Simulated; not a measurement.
# FeHf2, r2SCAN: a self-consistent calculation at fixed positions

Program: an electronic-structure code (development build), plane waves with its own PAW datasets. The cell is a known structure type with other elements put in, at an estimated volume. It was generated, and needn't be a real material.

## Input

Lengths are in Å, energies in eV and positions fractional. Keys for the starting density, mixing and convergence are left out.

```yaml
crystal:
  lattice:
    - [0.0, 3.22190563, 0.0]
    - [3.22190563, 0.0, 0.0]
    - [1.61095332, 1.61095332, -5.48100589]
  atoms:
    - { symbol: Fe, position: [0.0, 0.0, 0.0] }
    - { symbol: Hf, position: [0.33, 0.33, 0.34] }
    - { symbol: Hf, position: [0.67, 0.67, 0.66] }
kpoints:
  mp_grid: { grid: [6, 6, 4], shift: [0.0, 0.0, 0.0] }
magnetization:
  spin_polarized: false
scf:
  occupations: { method: fermi_dirac }
  lower_state_search: "off"
hamiltonian:
  pseudopotentials: { kind: paw }
  xc: r2scan
basis:
  ecutwfc: 500
```

## Result

- Free energy: -35950.7120 eV per cell, -11983.5707 eV per atom (its zero depends on the PAW datasets)
- Energy extrapolated to zero smearing: -35950.6496 eV per cell
- Valence electrons: 68
- k-points at the start of the run: 47
- Spin: not polarised

Electrons near each atom are the smooth valence density's integral over a sphere (radii in Å: Fe 1.40, Hf 1.40). The spheres may overlap, only waves up to 11 Å⁻¹ are summed, and the values aren't ionic charges.

| Atom | Electrons |
|---|---|
| Fe 1 | 15.42 |
| Hf 2 | 24.09 |
| Hf 3 | 24.09 |

Long-wave Fourier components of the smooth valence density, as the integral over the cell of the density times exp(-iG·r), in electrons:

| h k l | d, Å | Re | Im |
|---|---|---|---|
| 0 0 1 | 5.481 | -9.97 | 0.00 |
| 0 1 0 | 3.091 | -5.41 | 0.00 |
| 1 0 0 | 3.091 | -5.41 | 0.00 |
| 0 1 1 | 3.091 | -5.41 | 0.00 |
| 1 0 1 | 3.091 | -5.41 | 0.00 |
| 0 0 2 | 2.740 | -3.00 | 0.00 |
| 0 1 2 | 2.417 | 39.2 | 0.00 |
| 0 1 -1 | 2.417 | 39.2 | 0.00 |
| 1 0 2 | 2.417 | 39.2 | 0.00 |
| 1 0 -1 | 2.417 | 39.2 | 0.00 |
| 1 -1 0 | 2.278 | 37.2 | 0.00 |
| 1 1 1 | 2.278 | 37.2 | 0.00 |
| 1 1 0 | 2.104 | -4.95 | 0.00 |
| 1 1 2 | 2.104 | -4.95 | 0.00 |

This state isn't known to be the ground state. Spin polarisation was switched off, and a magnetic state may lie much lower.
